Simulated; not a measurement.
# O6Cr2, r2SCAN +U with spin-orbit coupling: a self-consistent calculation at fixed positions

Program: an electronic-structure code (development build), plane waves with its own PAW datasets. The cell is strained, with displaced atoms. It was generated, and needn't be a real material.

## Input

Lengths are in Å, energies in eV and positions fractional. Keys for the starting density, mixing and convergence are left out.

```yaml
crystal:
  lattice:
    - [2.35096049, 4.31005359, 0.02251602]
    - [2.47489164, -4.37941274, 0.01367804]
    - [-0.04340415, -0.00593158, -5.60234404]
  atoms:
    - { symbol: O, position: [0.1358083, 0.4577344, 0.75063508] }
    - { symbol: O, position: [0.45461836, 0.14138671, 0.25422514] }
    - { symbol: Cr, position: [0.90486705, 0.10147183, 0.75360607], spin: 3, spin_axis: [-0.00775, -0.00106, -0.99997] }
    - { symbol: Cr, position: [0.09868526, 0.90133745, 0.24705337], spin: 3, spin_axis: [-0.00775, -0.00106, -0.99997] }
    - { symbol: O, position: [0.88028219, 0.88570562, 0.99832818] }
    - { symbol: O, position: [0.88535327, 0.88670596, 0.50469061] }
    - { symbol: O, position: [0.65407257, 0.20273393, 0.74810125] }
    - { symbol: O, position: [0.21725594, 0.65677022, 0.24799996] }
kpoints:
  mp_grid: { grid: [4, 4, 3], shift: [0.5, 0.5, 0.0] }
magnetization:
  noncollinear: true
  spin_orbit: true
scf:
  occupations: { method: fermi_dirac }
hamiltonian:
  pseudopotentials: { kind: paw_fr }
  xc: r2scan
  hubbard:
    projectors: all-electron-ortho-atomic
    sites: [{ species: Cr, l: d, u_eff: 1.95 }]
basis:
  ecutwfc: 500
```

## Result

- Free energy: -10164.2740 eV per cell, -1270.5342 eV per atom (its zero depends on the PAW datasets)
- Energy extrapolated to zero smearing: -10164.2735 eV per cell
- Valence electrons: 64
- k-points at the start of the run: 48
- Spin: spinor wavefunctions, with every site's spin moment under 0.01 μB

Electrons near each atom are the smooth valence density's integral over a sphere (radii in Å: O 0.95, Cr 1.40). The spheres may overlap, only waves up to 11 Å⁻¹ are summed, and the values aren't ionic charges.

| Atom | Electrons |
|---|---|
| O 1 | 5.76 |
| O 2 | 5.79 |
| Cr 3 | 17.03 |
| Cr 4 | 16.75 |
| O 5 | 5.82 |
| O 6 | 5.77 |
| O 7 | 5.72 |
| O 8 | 5.63 |

Eigenvalues of the Hubbard occupation matrices (spin and orbital together):

- Cr 3 3d: 0.38 0.38 0.41 0.41 0.42 0.42 0.45 0.45 0.49 0.49
- Cr 4 3d: 0.39 0.39 0.41 0.41 0.42 0.42 0.45 0.46 0.48 0.48

Long-wave Fourier components of the smooth valence density, as the integral over the cell of the density times exp(-iG·r), in electrons:

| h k l | d, Å | Re | Im |
|---|---|---|---|
| 0 0 1 | 5.602 | 0.35 | 0.24 |
| 1 -1 0 | 4.343 | 3.49 | 0.49 |
| 0 1 0 | 4.270 | 22.3 | 0.69 |
| 1 0 0 | 4.167 | 21.9 | 0.62 |
| 1 -1 -1 | 3.437 | 24.2 | 0.44 |
| 1 -1 1 | 3.429 | -23.9 | 0.22 |
| 0 1 -1 | 3.416 | -17.4 | 3.72 |
| 0 1 1 | 3.376 | 17.6 | -3.32 |
| 1 0 -1 | 3.367 | 18.0 | -4.19 |
| 1 0 1 | 3.321 | -17.1 | 4.26 |
| 0 0 2 | 2.801 | -25.7 | -0.05 |
| 1 -2 0 | 2.515 | 6.86 | -13.8 |
| 2 -1 0 | 2.452 | 6.56 | 13.8 |
| 1 1 0 | 2.412 | 15.3 | 16.8 |

This state isn't known to be the ground state.
